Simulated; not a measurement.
# Rh2Sn4O8, PBE: a self-consistent calculation at fixed positions

Program: an electronic-structure code (development build), plane waves with its own PAW datasets. The cell is disordered. It was generated, and needn't be a real material.

## Input

Lengths are in Å, energies in eV and positions fractional. Keys for the starting density, mixing and convergence are left out.

```yaml
crystal:
  lattice:
    - [6.255259, -0.659159, -0.209354]
    - [0.199182, 6.173093, -0.120822]
    - [-0.61607, -0.199536, 5.372249]
  atoms:
    - { symbol: Rh, position: [0.515011, 0.988945, 0.09191] }
    - { symbol: Rh, position: [0.427412, 0.452685, 0.174889] }
    - { symbol: Sn, position: [0.166591, 0.569701, 0.71899] }
    - { symbol: Sn, position: [0.836223, 0.302281, 0.922571] }
    - { symbol: Sn, position: [0.84761, 0.696537, 0.264875] }
    - { symbol: Sn, position: [0.422882, 0.193217, 0.609682] }
    - { symbol: O, position: [0.498508, 0.6961, 0.56735] }
    - { symbol: O, position: [0.145859, 0.047277, 0.849384] }
    - { symbol: O, position: [0.795702, 0.667107, 0.703077] }
    - { symbol: O, position: [0.195604, 0.755746, 0.135121] }
    - { symbol: O, position: [0.765585, 0.366487, 0.472779] }
    - { symbol: O, position: [0.073808, 0.386663, 0.309592] }
    - { symbol: O, position: [0.86765, 0.003139, 0.615796] }
    - { symbol: O, position: [0.142, 0.907558, 0.518127] }
kpoints:
  mp_grid: { grid: [3, 3, 4], shift: [0.0, 0.0, 0.0] }
magnetization:
  spin_polarized: false
scf:
  occupations: { method: fermi_dirac }
  lower_state_search: "off"
hamiltonian:
  pseudopotentials: { kind: paw }
  xc: pbe
basis:
  ecutwfc: 420
```

## Result

- Free energy: -41417.3739 eV per cell, -2958.3839 eV per atom (its zero depends on the PAW datasets)
- Energy extrapolated to zero smearing: -41417.1630 eV per cell
- Valence electrons: 138
- k-points at the start of the run: 19
- Spin: not polarised

Electrons near each atom are the smooth valence density's integral over a sphere (radii in Å: Rh 1.40, Sn 1.40, O 0.95). The spheres may overlap, only waves up to 11 Å⁻¹ are summed, and the values aren't ionic charges.

| Atom | Electrons |
|---|---|
| Rh 1 | 15.78 |
| Rh 2 | 15.80 |
| Sn 3 | 12.06 |
| Sn 4 | 12.07 |
| Sn 5 | 12.02 |
| Sn 6 | 12.03 |
| O 7 | 5.32 |
| O 8 | 5.32 |
| O 9 | 5.34 |
| O 10 | 5.39 |
| O 11 | 5.39 |
| O 12 | 5.44 |
| O 13 | 5.30 |
| O 14 | 5.38 |

Long-wave Fourier components of the smooth valence density, as its integral over the cell times exp(-iG·r), in electrons:

| h k l | d, Å | Re | Im |
|---|---|---|---|
| 1 0 0 | 6.209 | -6.04 | -2.67 |
| 0 1 0 | 6.146 | -10.5 | -0.35 |
| 0 0 1 | 5.343 | 0.15 | -2.52 |
| 1 -1 0 | 4.557 | -9.11 | -9.66 |
| 1 0 -1 | 4.381 | -10.3 | -11.8 |
| 1 1 0 | 4.200 | -4.91 | 9.09 |
| 0 1 -1 | 4.182 | -3.89 | -12.5 |
| 0 1 1 | 3.897 | 10.9 | 3.10 |
| 1 0 1 | 3.784 | -4.21 | 12.1 |
| 1 1 -1 | 3.569 | -3.40 | -9.01 |
| 1 -1 -1 | 3.566 | -12.9 | 13.5 |
| 1 -1 1 | 3.376 | -14.0 | 2.65 |
| 2 0 0 | 3.104 | 4.38 | 14.0 |
| 1 1 1 | 3.087 | 4.24 | 2.45 |

This state isn't known to be the ground state.
